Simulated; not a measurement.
# Au2Rb2Br6, PBE: a self-consistent calculation at fixed positions

Program: an electronic-structure code (development build), plane waves with its own PAW datasets. The cell is a known structure type with other elements put in, then strained and with its atoms displaced. It was generated, and needn't be a real material.

## Input

Lengths are in Å, energies in eV and positions fractional. Keys for the starting density, mixing and convergence are left out.

```yaml
crystal:
  lattice:
    - [3.142925, 3.704394, 5.518024]
    - [3.143529, -3.684843, 5.504541]
    - [8.120114, -0.000664, 0.007833]
  atoms:
    - { symbol: Au, position: [0.00305, 0.001494, 0.00051] }
    - { symbol: Au, position: [0.5054, 0.509777, 0.48441] }
    - { symbol: Rb, position: [0.732759, 0.72998, 0.764332] }
    - { symbol: Rb, position: [0.25771, 0.26927, 0.246809] }
    - { symbol: Br, position: [0.271642, 0.797737, 0.179605] }
    - { symbol: Br, position: [0.209375, 0.720126, 0.818282] }
    - { symbol: Br, position: [0.732409, 0.200311, 0.815068] }
    - { symbol: Br, position: [0.801687, 0.271357, 0.17111] }
    - { symbol: Br, position: [0.704482, 0.719056, 0.362133] }
    - { symbol: Br, position: [0.281268, 0.293568, 0.649798] }
kpoints:
  mp_grid: { grid: [3, 3, 3], shift: [0.5, 0.0, 0.5] }
magnetization:
  spin_polarized: false
scf:
  occupations: { method: fermi_dirac, width: 0.0228 }
  lower_state_search: "off"
hamiltonian:
  pseudopotentials: { kind: paw }
  xc: pbe
basis:
  ecutwfc: 420
```

## Result

- Free energy: -49540.7482 eV per cell, -4954.0748 eV per atom (its zero depends on the PAW datasets)
- Energy extrapolated to zero smearing: -49540.7482 eV per cell
- Valence electrons: 98
- k-points at the start of the run: 14
- Spin: not polarised

Electrons near each atom are the smooth valence density's integral over a sphere (radii in Å: Au 1.40, Rb 1.40, Br 1.40). The spheres may overlap, only waves up to 11 Å⁻¹ are summed, and the values aren't ionic charges.

| Atom | Electrons |
|---|---|
| Au 1 | 17.94 |
| Au 2 | 17.95 |
| Rb 3 | 7.44 |
| Rb 4 | 7.44 |
| Br 5 | 6.12 |
| Br 6 | 6.07 |
| Br 7 | 6.08 |
| Br 8 | 6.14 |
| Br 9 | 6.27 |
| Br 10 | 6.14 |

Long-wave Fourier components of the smooth valence density, as its integral over the cell times exp(-iG·r), in electrons:

| h k l | d, Å | Re | Im |
|---|---|---|---|
| 0 0 1 | 7.050 | 3.71 | -1.19 |
| 1 0 0 | 6.147 | -2.07 | -0.02 |
| 0 1 0 | 6.126 | -2.85 | 0.94 |
| 1 1 1 | 6.028 | 4.26 | -0.62 |
| 1 1 0 | 5.508 | 28.9 | -2.62 |
| 1 0 1 | 5.433 | 28.8 | 0.77 |
| 0 1 1 | 5.430 | 28.9 | -0.29 |
| 1 0 -1 | 4.107 | 35.6 | -1.62 |
| 0 1 -1 | 4.096 | 34.9 | -1.91 |
| 1 1 2 | 4.006 | 29.6 | -0.50 |
| 1 -1 0 | 3.695 | 29.8 | 1.80 |
| 2 1 1 | 3.675 | 28.9 | -0.99 |
| 1 2 1 | 3.665 | 28.7 | -1.08 |
| 1 1 -1 | 3.566 | 15.9 | 2.01 |

This state isn't known to be the ground state.
